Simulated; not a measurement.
# Ge4Zr3, a composed functional: a self-consistent calculation at fixed positions

Program: an electronic-structure code (development build), plane waves with its own PAW datasets. The cell is a crystal's, with a point defect. It was generated, and needn't be a real material.

## Input

Lengths are in Å, energies in eV and positions fractional. Keys for the starting density, mixing and convergence are left out.

```yaml
crystal:
  lattice:
    - [6.569667, -0.005661, 0.065455]
    - [-0.003099, 3.709249, 0.029629]
    - [0.049625, 0.041027, 4.986879]
  atoms:
    - { symbol: Ge, position: [0.057305, 0.258295, 0.595407] }
    - { symbol: Ge, position: [0.485365, 0.702194, 0.164013] }
    - { symbol: Ge, position: [0.549014, 0.243462, 0.84283] }
    - { symbol: Ge, position: [0.944134, 0.752097, 0.345917] }
    - { symbol: Zr, position: [0.175678, 0.231386, 0.108454] }
    - { symbol: Zr, position: [0.691179, 0.215851, 0.373229] }
    - { symbol: Zr, position: [0.835892, 0.756143, 0.882417] }
kpoints:
  mp_grid: { grid: [2, 3, 2], shift: [0, 0, 0] }
magnetization:
  spin_polarized: false
scf:
  occupations: { method: gaussian, width: 0.0265 }
hamiltonian:
  pseudopotentials: { kind: paw }
  xc: { exchange: pbe, correlation: pbe, exx: { coeff: 0.159 } }
basis:
  ecutwfc: 420
```

## Result

The hybrid ran on the mesh above. Its free energy and density were then corrected to a 3×5×4 mesh, by adding the change that a PBE run showed between the two meshes.

- Free energy: -29737.4355 eV per cell, -4248.2051 eV per atom (its zero depends on the PAW datasets)
- Valence electrons: 92
- k-points at the start of the run: 8
- Spin: not polarised

Electrons near each atom are the smooth valence density's integral over a sphere (radii in Å: Ge 1.40, Zr 1.40). The spheres may overlap, only waves up to 11 Å⁻¹ are summed, and the values aren't ionic charges.

| Atom | Electrons |
|---|---|
| Ge 1 | 13.55 |
| Ge 2 | 13.51 |
| Ge 3 | 13.43 |
| Ge 4 | 13.95 |
| Zr 5 | 10.32 |
| Zr 6 | 10.62 |
| Zr 7 | 10.49 |

Long-wave Fourier components of the smooth valence density, as its integral over the cell times exp(-iG·r), in electrons:

| h k l | d, Å | Re | Im |
|---|---|---|---|
| 1 0 0 | 6.569 | 5.19 | 11.7 |
| 0 0 1 | 4.986 | 3.44 | -9.46 |
| 1 0 1 | 4.010 | -20.3 | -2.76 |
| 1 0 -1 | 3.934 | -16.3 | -3.41 |
| 0 1 0 | 3.709 | -0.46 | -7.57 |
| 2 0 0 | 3.284 | 21.8 | -8.02 |
| 1 -1 0 | 3.232 | 10.6 | -1.20 |
| 1 1 0 | 3.227 | -6.16 | 4.22 |
| 0 1 1 | 2.999 | 16.6 | 7.03 |
| 0 1 -1 | 2.953 | -18.7 | 4.47 |
| 2 0 1 | 2.768 | 3.34 | 2.01 |
| 1 1 1 | 2.739 | -6.33 | -3.46 |
| 2 0 -1 | 2.718 | -8.16 | 2.49 |
| 1 -1 -1 | 2.718 | 0.76 | -0.73 |

This state isn't known to be the ground state.
